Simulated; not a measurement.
# Rh3Be, a composed functional: a self-consistent calculation at fixed positions

Program: an electronic-structure code (development build), plane waves with its own PAW datasets. The cell is a known structure type with other elements put in, then strained and with its atoms displaced. It was generated, and needn't be a real material.

## Input

Lengths are in Å, energies in eV and positions fractional. Keys for the starting density, mixing and convergence are left out.

```yaml
crystal:
  lattice:
    - [3.695205, 0.057849, -0.0179]
    - [0.057849, 3.715597, 0.00278]
    - [-0.0179, 0.00278, 3.723274]
  atoms:
    - { symbol: Rh, position: [0.960324, 0.451808, 0.510715] }
    - { symbol: Rh, position: [0.4635, 0.901533, 0.481371] }
    - { symbol: Rh, position: [0.515894, 0.486457, 0.020303] }
    - { symbol: Be, position: [0.977357, 0.99585, 0.013653] }
kpoints:
  mp_grid: { grid: [3, 3, 3], shift: [0, 0, 0] }
magnetization:
  spin_polarized: false
scf:
  occupations: { method: fermi_dirac }
hamiltonian:
  pseudopotentials: { kind: paw }
  xc:
    exchange: hjs_pbesol
    correlation: pbesol
    exx: { coeff: 0.163, omega: 0.249 }
basis:
  ecutwfc: 420
```

## Result

The hybrid ran on the mesh above. Its free energy and density were then corrected to a 5×5×5 mesh, by adding the change that a PBEsol run showed between the two meshes.

- Free energy: -19144.6797 eV per cell, -4786.1699 eV per atom (its zero depends on the PAW datasets)
- Valence electrons: 53
- k-points at the start of the run: 14
- Spin: not polarised

Electrons near each atom are the smooth valence density's integral over a sphere (radii in Å: Rh 1.40, Be 1.31). The spheres may overlap, only waves up to 11 Å⁻¹ are summed, and the values aren't ionic charges.

| Atom | Electrons |
|---|---|
| Rh 1 | 16.60 |
| Rh 2 | 16.64 |
| Rh 3 | 16.65 |
| Be 4 | 1.92 |

Long-wave Fourier components of the smooth valence density, as its integral over the cell times exp(-iG·r), in electrons:

| h k l | d, Å | Re | Im |
|---|---|---|---|
| 0 0 1 | 3.723 | -11.6 | -2.29 |
| 0 1 0 | 3.714 | -13.2 | 2.45 |
| 1 0 0 | 3.694 | -11.5 | 1.61 |
| 1 1 0 | 2.661 | -4.54 | -12.3 |
| 1 0 -1 | 2.635 | -8.74 | -2.08 |
| 0 1 1 | 2.632 | -6.93 | -3.80 |
| 0 1 -1 | 2.627 | -8.37 | -3.10 |
| 1 0 1 | 2.610 | -9.23 | 3.63 |
| 1 -1 0 | 2.579 | -8.42 | 2.37 |
| 1 1 -1 | 2.171 | 19.2 | 10.2 |
| 1 1 1 | 2.159 | 18.2 | 8.50 |
| 1 -1 -1 | 2.128 | 20.9 | -3.82 |
| 1 -1 1 | 2.112 | 20.9 | -4.99 |
| 0 0 2 | 1.862 | 17.3 | -0.93 |

This state isn't known to be the ground state.
